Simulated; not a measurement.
# KOYb3, a composed functional: a self-consistent calculation at fixed positions

Program: an electronic-structure code (development build), plane waves with its own PAW datasets. The cell is a known structure type with other elements put in, then strained and with its atoms displaced. It was generated, and needn't be a real material.

## Input

Lengths are in Å, energies in eV and positions fractional. Keys for the starting density, mixing and convergence are left out.

```yaml
crystal:
  lattice:
    - [4.933076, -0.040415, 0.072759]
    - [-0.040415, 5.012032, 0.037962]
    - [0.072759, 0.037962, 4.907066]
  atoms:
    - { symbol: K, position: [0.013462, 0.001802, 0.993986] }
    - { symbol: O, position: [0.489673, 0.48921, 0.507874] }
    - { symbol: Yb, position: [0.017463, 0.520495, 0.479897], spin: 1.0 }
    - { symbol: Yb, position: [0.489803, 0.003252, 0.481245], spin: 1.0 }
    - { symbol: Yb, position: [0.508766, 0.493942, 0.997858], spin: 1.0 }
kpoints:
  mp_grid: { grid: [4, 4, 4], shift: [0.5, 0.5, 0.5] }
magnetization:
  spin_polarized: true
scf:
  occupations: { method: fermi_dirac }
hamiltonian:
  pseudopotentials: { kind: paw }
  xc: { exchange: pbe, correlation: none }
basis:
  ecutwfc: 420
```

## Result

- Free energy: -43122.6538 eV per cell, -8624.5308 eV per atom (its zero depends on the PAW datasets)
- Energy extrapolated to zero smearing: -43122.5142 eV per cell
- Valence electrons: 87
- k-points at the start of the run: 32
- Spin: collinear, with every site's spin moment under 0.01 μB

Electrons near each atom are the smooth valence density's integral over a sphere (radii in Å: K 1.40, O 0.95, Yb 1.40). The spheres may overlap, only waves up to 11 Å⁻¹ are summed, and the values aren't ionic charges.

| Atom | Electrons |
|---|---|
| K 1 | 8.01 |
| O 2 | 5.66 |
| Yb 3 | 22.13 |
| Yb 4 | 22.10 |
| Yb 5 | 22.12 |

Long-wave Fourier components of the smooth valence density, as its integral over the cell times exp(-iG·r), in electrons:

| h k l | d, Å | Re | Im |
|---|---|---|---|
| 0 1 0 | 5.011 | -18.6 | 0.98 |
| 1 0 0 | 4.931 | -18.8 | -3.35 |
| 0 0 1 | 4.905 | -18.4 | -4.15 |
| 1 -1 0 | 3.544 | -7.40 | -3.93 |
| 0 1 1 | 3.533 | -7.26 | -2.46 |
| 1 0 1 | 3.530 | -7.68 | 3.51 |
| 1 1 0 | 3.486 | -6.84 | 3.25 |
| 0 1 -1 | 3.478 | -7.73 | -2.16 |
| 1 0 -1 | 3.427 | -6.82 | 4.28 |
| 1 -1 1 | 2.887 | 47.9 | 4.35 |
| 1 1 1 | 2.885 | 48.1 | 0.07 |
| 1 -1 -1 | 2.859 | 47.9 | -4.67 |
| 1 1 -1 | 2.800 | 46.4 | -8.68 |
| 0 2 0 | 2.506 | 51.6 | -2.75 |

This state isn't known to be the ground state.
